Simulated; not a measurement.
# CdBr4, r2SCAN: a self-consistent calculation at fixed positions

Program: an electronic-structure code (development build), plane waves with its own PAW datasets. The system is an isolated atom, molecule or cluster in a periodic box.

## Input

Lengths are in Å, energies in eV and positions fractional. Keys for the starting density, mixing and convergence are left out.

```yaml
crystal:
  lattice:
    - [14.022159, 0.0, 0.0]
    - [0.0, 14.08368, 0.0]
    - [0.0, 0.0, 14.614259]
  atoms:
    - { symbol: Cd, position: [0.556785223, 0.549472113, 0.493288684] }
    - { symbol: Br, position: [0.603569431, 0.362043284, 0.48892736] }
    - { symbol: Br, position: [0.363631722, 0.569955524, 0.484753806] }
    - { symbol: Br, position: [0.636368278, 0.637956716, 0.348899103] }
    - { symbol: Br, position: [0.621362906, 0.628550861, 0.651100897] }
kpoints:
  mp_grid: { grid: [1, 1, 1], shift: [0.0, 0.0, 0.0] }
magnetization:
  spin_polarized: false
scf:
  occupations: { method: fermi_dirac }
  lower_state_search: "off"
hamiltonian:
  pseudopotentials: { kind: paw }
  xc: r2scan
basis:
  ecutwfc: 500
```

## Result

- Free energy: -19439.5767 eV per cell, -3887.9153 eV per atom (its zero depends on the PAW datasets)
- Energy extrapolated to zero smearing: -19439.2851 eV per cell
- Valence electrons: 48
- k-points at the start of the run: 1
- Spin: not polarised

Electrons near each atom are the smooth valence density's integral over a sphere (radii in Å: Cd 1.40, Br 1.40). The spheres may overlap, only waves up to 11 Å⁻¹ are summed, and the values aren't ionic charges.

| Atom | Electrons |
|---|---|
| Cd 1 | 18.52 |
| Br 2 | 5.88 |
| Br 3 | 5.88 |
| Br 4 | 5.89 |
| Br 5 | 5.89 |

Long-wave Fourier components of the smooth valence density, as its integral over the cell times exp(-iG·r), in electrons:

| h k l | d, Å | Re | Im |
|---|---|---|---|
| 0 0 1 | 14.614 | -40.8 | -1.94 |
| 0 1 0 | 14.084 | -38.0 | 13.7 |
| 1 0 0 | 14.022 | -37.3 | 15.5 |
| 0 1 1 | 10.141 | 33.5 | -7.85 |
| 0 1 -1 | 10.141 | 32.8 | -10.6 |
| 1 0 1 | 10.118 | 32.8 | -9.98 |
| 1 0 -1 | 10.118 | 31.9 | -12.3 |
| 1 1 0 | 9.937 | 26.2 | -20.6 |
| 1 -1 0 | 9.937 | 34.0 | -0.75 |
| 1 1 1 | 8.217 | -25.8 | 14.1 |
| 1 1 -1 | 8.217 | -25.7 | 15.7 |
| 1 -1 1 | 8.217 | -27.9 | -0.08 |
| 1 -1 -1 | 8.217 | -27.7 | 1.86 |
| 0 0 2 | 7.307 | 26.2 | 3.52 |

This state isn't known to be the ground state.
